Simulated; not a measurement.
# Bi2Ca6H4, a composed functional: a self-consistent calculation at fixed positions

Program: an electronic-structure code (development build), plane waves with its own PAW datasets. The cell is a known structure type with other elements put in, then strained and with its atoms displaced. It was generated, and needn't be a real material.

## Input

Lengths are in Å, energies in eV and positions fractional. Keys for the starting density, mixing and convergence are left out.

```yaml
crystal:
  lattice:
    - [4.53361, 5.754685, 0.065034]
    - [4.500789, -5.729111, 0.063427]
    - [-0.075537, -0.000736, -5.266753]
  atoms:
    - { symbol: Bi, position: [0.680476, 0.291772, 0.767755] }
    - { symbol: Bi, position: [0.274085, 0.695394, 0.257128] }
    - { symbol: Ca, position: [0.11233, 0.87877, 0.728742] }
    - { symbol: Ca, position: [0.89055, 0.081706, 0.194627] }
    - { symbol: Ca, position: [0.589681, 0.779423, 0.745099] }
    - { symbol: Ca, position: [0.422272, 0.166458, 0.232935] }
    - { symbol: Ca, position: [0.81068, 0.59134, 0.259129] }
    - { symbol: Ca, position: [0.194528, 0.418219, 0.782931] }
    - { symbol: H, position: [0.130157, 0.134926, 0.05479] }
    - { symbol: H, position: [0.841387, 0.847938, 0.484239] }
    - { symbol: H, position: [0.877305, 0.861276, 0.99561] }
    - { symbol: H, position: [0.124046, 0.11888, 0.520566] }
kpoints:
  mp_grid: { grid: [3, 3, 4], shift: [0.0, 0.5, 0.5] }
magnetization:
  spin_polarized: false
scf:
  occupations: { method: fermi_dirac }
  lower_state_search: "off"
hamiltonian:
  pseudopotentials: { kind: paw }
  xc: { exchange: { b88: 0.66, slater: 0.34 }, correlation: pbe }
basis:
  ecutwfc: 420
```

## Result

- Free energy: -35429.2507 eV per cell, -2952.4376 eV per atom (its zero depends on the PAW datasets)
- Energy extrapolated to zero smearing: -35429.1431 eV per cell
- Valence electrons: 94
- k-points at the start of the run: 18
- Spin: not polarised

Electrons near each atom are the smooth valence density's integral over a sphere (radii in Å: Bi 1.40, Ca 1.40, H 0.66). The spheres may overlap, only waves up to 11 Å⁻¹ are summed, and the values aren't ionic charges.

| Atom | Electrons |
|---|---|
| Bi 1 | 12.93 |
| Bi 2 | 12.96 |
| Ca 3 | 8.52 |
| Ca 4 | 8.64 |
| Ca 5 | 8.42 |
| Ca 6 | 8.42 |
| Ca 7 | 8.45 |
| Ca 8 | 8.40 |
| H 9 | 0.67 |
| H 10 | 0.66 |
| H 11 | 0.69 |
| H 12 | 0.63 |

Long-wave Fourier components of the smooth valence density, as its integral over the cell times exp(-iG·r), in electrons:

| h k l | d, Å | Re | Im |
|---|---|---|---|
| 1 0 0 | 7.119 | -0.41 | -0.65 |
| 0 1 0 | 7.080 | -0.31 | 3.06 |
| 1 -1 0 | 5.742 | -7.20 | -3.23 |
| 0 0 1 | 5.265 | 4.16 | -0.05 |
| 1 1 0 | 4.516 | 13.2 | 4.72 |
| 1 0 -1 | 4.280 | 6.21 | 4.28 |
| 0 1 -1 | 4.271 | -5.69 | -2.98 |
| 1 0 1 | 4.188 | -4.77 | -1.48 |
| 0 1 1 | 4.181 | 6.88 | -7.65 |
| 1 -1 -1 | 3.881 | 2.43 | 1.03 |
| 1 -1 1 | 3.880 | -1.88 | 4.70 |
| 2 0 0 | 3.559 | -16.2 | -4.65 |
| 0 2 0 | 3.540 | -15.3 | -3.97 |
| 2 -1 0 | 3.532 | 15.4 | 6.27 |

This state isn't known to be the ground state.
